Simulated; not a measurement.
# NaTbSe2, a composed functional: a self-consistent calculation at fixed positions

Program: an electronic-structure code (development build), plane waves with its own PAW datasets. The cell is a known structure type with other elements put in, at an estimated volume. It was generated, and needn't be a real material.

## Input

Lengths are in Å, energies in eV and positions fractional. Keys for the starting density, mixing and convergence are left out.

```yaml
crystal:
  lattice:
    - [2.050275, 3.551179, 0.0]
    - [-2.050275, 3.551179, 0.0]
    - [0.0, -2.367449, 6.998671]
  atoms:
    - { symbol: Na, position: [0.0, 0.0, 0.0] }
    - { symbol: Tb, position: [0.5, 0.5, 0.5], spin: 6.0 }
    - { symbol: Se, position: [0.24238, 0.24238, 0.72714] }
    - { symbol: Se, position: [0.75762, 0.75762, 0.27286] }
kpoints:
  mp_grid: { grid: [3, 3, 2], shift: [0, 0, 0] }
magnetization:
  spin_polarized: true
scf:
  occupations: { method: fermi_dirac }
hamiltonian:
  pseudopotentials: { kind: paw }
  xc:
    exchange: pbe
    correlation: pbe
    exx: { coeff: 0.301, omega: 0.291 }
basis:
  ecutwfc: 420
```

## Result

- Free energy: -22381.6707 eV per cell, -5595.4177 eV per atom (its zero depends on the PAW datasets)
- Energy extrapolated to zero smearing: -22381.6707 eV per cell
- Valence electrons: 60
- k-points at the start of the run: 8
- Spin: collinear
- Total spin moment of the cell: about 6.0 μB

Electrons near each atom are the smooth valence density's integral over a sphere (radii in Å: Na 1.40, Tb 1.40, Se 1.40). The spheres may overlap, only waves up to 11 Å⁻¹ are summed, and the values aren't ionic charges. The spin moments are the program's own, from other spheres that don't overlap.

| Atom | Electrons | Spin moment, μB |
|---|---|---|
| Na 1 | 8.22 | 0.00 |
| Tb 2 | 16.60 | 6.01 |
| Se 3 | 15.17 | -0.02 |
| Se 4 | 15.17 | -0.02 |

Long-wave Fourier components of the smooth valence density, as its integral over the cell times exp(-iG·r), in electrons:

| h k l | d, Å | Re | Im |
|---|---|---|---|
| 0 0 1 | 6.999 | -12.8 | 0.00 |
| 0 1 0 | 3.501 | -4.51 | 0.00 |
| 1 0 0 | 3.501 | -4.51 | 0.00 |
| 1 1 -1 | 3.501 | -4.51 | 0.00 |
| 0 0 2 | 3.499 | -3.27 | 0.00 |
| 1 1 0 | 3.364 | -4.07 | 0.00 |
| 0 1 -1 | 3.364 | -4.07 | 0.00 |
| 1 0 -1 | 3.364 | -4.07 | 0.00 |
| 0 1 1 | 2.941 | 39.1 | 0.00 |
| 1 0 1 | 2.941 | 39.1 | 0.00 |
| 1 1 -2 | 2.941 | 39.1 | 0.00 |
| 1 1 1 | 2.712 | 0.69 | 0.00 |
| 0 1 -2 | 2.712 | 0.69 | 0.00 |
| 1 0 -2 | 2.712 | 0.69 | 0.00 |

This state isn't known to be the ground state. An open f shell has many self-consistent states, and a run often ends in a higher one.
